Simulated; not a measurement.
# K2Cl2, PBE: a self-consistent calculation at fixed positions

Program: an electronic-structure code (development build), plane waves with its own PAW datasets. The cell is strained, with displaced atoms. It was generated, and needn't be a real material.

## Input

Lengths are in Å, energies in eV and positions fractional. Keys for the starting density, mixing and convergence are left out.

```yaml
crystal:
  lattice:
    - [3.616864, -0.005169, -3.62987]
    - [-0.001898, 3.614401, 0.003272]
    - [3.615519, 0.001374, 3.628524]
  atoms:
    - { symbol: K, position: [0.971597, 0.995555, 0.983972] }
    - { symbol: K, position: [0.536168, 0.930406, 0.491182] }
    - { symbol: Cl, position: [0.055952, 0.495836, 0.522121] }
    - { symbol: Cl, position: [0.538883, 0.529359, 0.044092] }
kpoints:
  mp_grid: { grid: [4, 5, 4], shift: [0.0, 0.0, 0.5] }
magnetization:
  spin_polarized: false
scf:
  occupations: { method: fermi_dirac, width: 0.0264 }
  lower_state_search: "off"
hamiltonian:
  pseudopotentials: { kind: paw }
  xc: pbe
basis:
  ecutwfc: 420
```

## Result

- Free energy: -5241.5210 eV per cell, -1310.3802 eV per atom (its zero depends on the PAW datasets)
- Energy extrapolated to zero smearing: -5241.5210 eV per cell
- Valence electrons: 32
- k-points at the start of the run: 40
- Spin: not polarised

Electrons near each atom are the smooth valence density's integral over a sphere (radii in Å: K 1.40, Cl 1.28). The spheres may overlap, only waves up to 11 Å⁻¹ are summed, and the values aren't ionic charges.

| Atom | Electrons |
|---|---|
| K 1 | 7.89 |
| K 2 | 7.90 |
| Cl 3 | 6.27 |
| Cl 4 | 6.29 |

Long-wave Fourier components of the smooth valence density, as its integral over the cell times exp(-iG·r), in electrons:

| h k l | d, Å | Re | Im |
|---|---|---|---|
| 1 0 0 | 5.124 | -0.10 | 2.26 |
| 0 0 1 | 5.122 | -0.19 | -0.45 |
| 1 0 -1 | 3.629 | 2.56 | -0.38 |
| 1 0 1 | 3.616 | 3.55 | 4.99 |
| 0 1 0 | 3.614 | 2.25 | 3.36 |
| 1 -1 0 | 2.956 | 1.25 | 4.90 |
| 0 1 1 | 2.954 | 0.89 | -0.55 |
| 0 1 -1 | 2.953 | 0.30 | -1.96 |
| 1 1 0 | 2.951 | -0.14 | -0.38 |
| 1 -1 -1 | 2.563 | 12.8 | -2.66 |
| 2 0 0 | 2.562 | 12.3 | -3.44 |
| 0 0 2 | 2.561 | 13.4 | -0.86 |
| 1 1 -1 | 2.559 | 13.8 | 0.19 |
| 1 -1 1 | 2.558 | 12.6 | -3.63 |

This state isn't known to be the ground state.
